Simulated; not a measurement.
# Nb5Sr2Ge9, r2SCAN: a self-consistent calculation at fixed positions

Program: an electronic-structure code (development build), plane waves with its own PAW datasets. The cell is a known structure type with other elements put in, at an estimated volume. It was generated, and needn't be a real material.

## Input

Lengths are in Å, energies in eV and positions fractional. Keys for the starting density, mixing and convergence are left out.

```yaml
crystal:
  lattice:
    - [4.62341, 0.0, 0.0]
    - [0.0, 4.62341, 0.0]
    - [0.0, 0.0, 13.444234]
  atoms:
    - { symbol: Nb, position: [0.0, 0.5, 0.5] }
    - { symbol: Nb, position: [0.5, 0.0, 0.5] }
    - { symbol: Nb, position: [0.5, 0.5, 0.328] }
    - { symbol: Nb, position: [0.5, 0.5, 0.672] }
    - { symbol: Nb, position: [0.5, 0.5, 0.0] }
    - { symbol: Sr, position: [0.0, 0.0, 0.1694] }
    - { symbol: Sr, position: [0.0, 0.0, 0.8306] }
    - { symbol: Ge, position: [0.5, 0.0, 0.0] }
    - { symbol: Ge, position: [0.0, 0.5, 0.0] }
    - { symbol: Ge, position: [0.5, 0.5, 0.165] }
    - { symbol: Ge, position: [0.5, 0.5, 0.835] }
    - { symbol: Ge, position: [0.5, 0.0, 0.329] }
    - { symbol: Ge, position: [0.0, 0.5, 0.329] }
    - { symbol: Ge, position: [0.5, 0.0, 0.671] }
    - { symbol: Ge, position: [0.0, 0.5, 0.671] }
    - { symbol: Ge, position: [0.0, 0.0, 0.5] }
kpoints:
  mp_grid: { grid: [4, 4, 2], shift: [0.0, 0.0, 0.0] }
magnetization:
  spin_polarized: false
scf:
  occupations: { method: fermi_dirac }
  lower_state_search: "off"
hamiltonian:
  pseudopotentials: { kind: paw }
  xc: r2scan
basis:
  ecutwfc: 500
```

## Result

- Free energy: -68643.3378 eV per cell, -4290.2086 eV per atom (its zero depends on the PAW datasets)
- Energy extrapolated to zero smearing: -68643.1828 eV per cell
- Valence electrons: 211
- k-points at the start of the run: 12
- Spin: not polarised

Electrons near each atom are the smooth valence density's integral over a sphere (radii in Å: Nb 1.40, Sr 1.40, Ge 1.40). The spheres may overlap, only waves up to 11 Å⁻¹ are summed, and the values aren't ionic charges.

| Atom | Electrons |
|---|---|
| Nb 1 | 11.87 |
| Nb 2 | 11.87 |
| Nb 3 | 12.24 |
| Nb 4 | 12.24 |
| Nb 5 | 12.55 |
| Sr 6 | 8.13 |
| Sr 7 | 8.13 |
| Ge 8 | 13.36 |
| Ge 9 | 13.36 |
| Ge 10 | 13.64 |
| Ge 11 | 13.64 |
| Ge 12 | 13.67 |
| Ge 13 | 13.67 |
| Ge 14 | 13.67 |
| Ge 15 | 13.67 |
| Ge 16 | 13.94 |

Long-wave Fourier components of the smooth valence density, as its integral over the cell times exp(-iG·r), in electrons:

| h k l | d, Å | Re | Im |
|---|---|---|---|
| 0 0 1 | 13.444 | -13.6 | 0.00 |
| 0 0 2 | 6.722 | 10.7 | 0.00 |
| 0 1 0 | 4.623 | -27.5 | 0.00 |
| 1 0 0 | 4.623 | -27.5 | 0.00 |
| 0 0 3 | 4.481 | 31.1 | 0.00 |
| 0 1 1 | 4.372 | -17.5 | 0.00 |
| 0 1 -1 | 4.372 | -17.5 | 0.00 |
| 1 0 1 | 4.372 | -17.5 | 0.00 |
| 1 0 -1 | 4.372 | -17.5 | 0.00 |
| 0 1 2 | 3.809 | 16.3 | 0.00 |
| 0 1 -2 | 3.809 | 16.3 | 0.00 |
| 1 0 2 | 3.809 | 16.3 | 0.00 |
| 1 0 -2 | 3.809 | 16.3 | 0.00 |
| 0 0 4 | 3.361 | 16.3 | 0.00 |

This state isn't known to be the ground state.
